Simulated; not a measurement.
# Zr2Zn4, a composed functional: a self-consistent calculation at fixed positions

Program: an electronic-structure code (development build), plane waves with its own PAW datasets. The cell is a known structure type with other elements put in, then strained and with its atoms displaced. It was generated, and needn't be a real material.

## Input

Lengths are in Å, energies in eV and positions fractional. Keys for the starting density, mixing and convergence are left out.

```yaml
crystal:
  lattice:
    - [0.069794, 3.530274, 3.56112]
    - [3.660714, -0.005719, 3.636634]
    - [3.656007, 3.601081, -0.001013]
  atoms:
    - { symbol: Zr, position: [0.936938, 0.032044, 0.999283] }
    - { symbol: Zr, position: [0.292155, 0.251504, 0.231975] }
    - { symbol: Zn, position: [0.588809, 0.683661, 0.64894] }
    - { symbol: Zn, position: [0.16705, 0.652644, 0.622508] }
    - { symbol: Zn, position: [0.618068, 0.638871, 0.128771] }
    - { symbol: Zn, position: [0.631243, 0.051151, 0.624794] }
kpoints:
  mp_grid: { grid: [5, 4, 4], shift: [0.0, 0.0, 0.5] }
magnetization:
  spin_polarized: false
scf:
  occupations: { method: fermi_dirac }
  lower_state_search: "off"
hamiltonian:
  pseudopotentials: { kind: paw }
  xc:
    exchange: { pbe: { weight: 1.0, kappa: 0.853, mu: 0.2051 } }
    correlation: pbesol
basis:
  ecutwfc: 420
```

## Result

- Free energy: -21639.7859 eV per cell, -3606.6310 eV per atom (its zero depends on the PAW datasets)
- Energy extrapolated to zero smearing: -21639.7035 eV per cell
- Valence electrons: 72
- k-points at the start of the run: 40
- Spin: not polarised

Electrons near each atom are the smooth valence density's integral over a sphere (radii in Å: Zr 1.40, Zn 1.40). The spheres may overlap, only waves up to 11 Å⁻¹ are summed, and the values aren't ionic charges.

| Atom | Electrons |
|---|---|
| Zr 1 | 10.21 |
| Zr 2 | 10.18 |
| Zn 3 | 12.15 |
| Zn 4 | 11.69 |
| Zn 5 | 11.71 |
| Zn 6 | 12.07 |

Long-wave Fourier components of the smooth valence density, as the integral over the cell of the density times exp(-iG·r), in electrons:

| h k l | d, Å | Re | Im |
|---|---|---|---|
| 0 1 0 | 4.186 | 1.29 | 11.7 |
| 0 0 1 | 4.179 | -4.03 | 6.55 |
| 1 1 1 | 4.176 | -2.12 | -4.86 |
| 1 0 0 | 4.070 | -12.0 | 5.86 |
| 0 1 1 | 3.622 | -9.36 | -1.87 |
| 1 1 0 | 3.598 | -1.46 | 1.77 |
| 1 0 1 | 3.567 | 2.00 | 3.65 |
| 1 2 1 | 2.580 | 12.7 | -7.61 |
| 1 1 2 | 2.566 | 8.93 | 4.89 |
| 0 1 -1 | 2.561 | 9.95 | -7.61 |
| 1 0 -1 | 2.526 | 8.40 | 4.13 |
| 1 -1 0 | 2.519 | 7.94 | 11.0 |
| 2 1 1 | 2.506 | 9.18 | 8.65 |
| 1 2 2 | 2.199 | 12.6 | -8.82 |

This state isn't known to be the ground state.
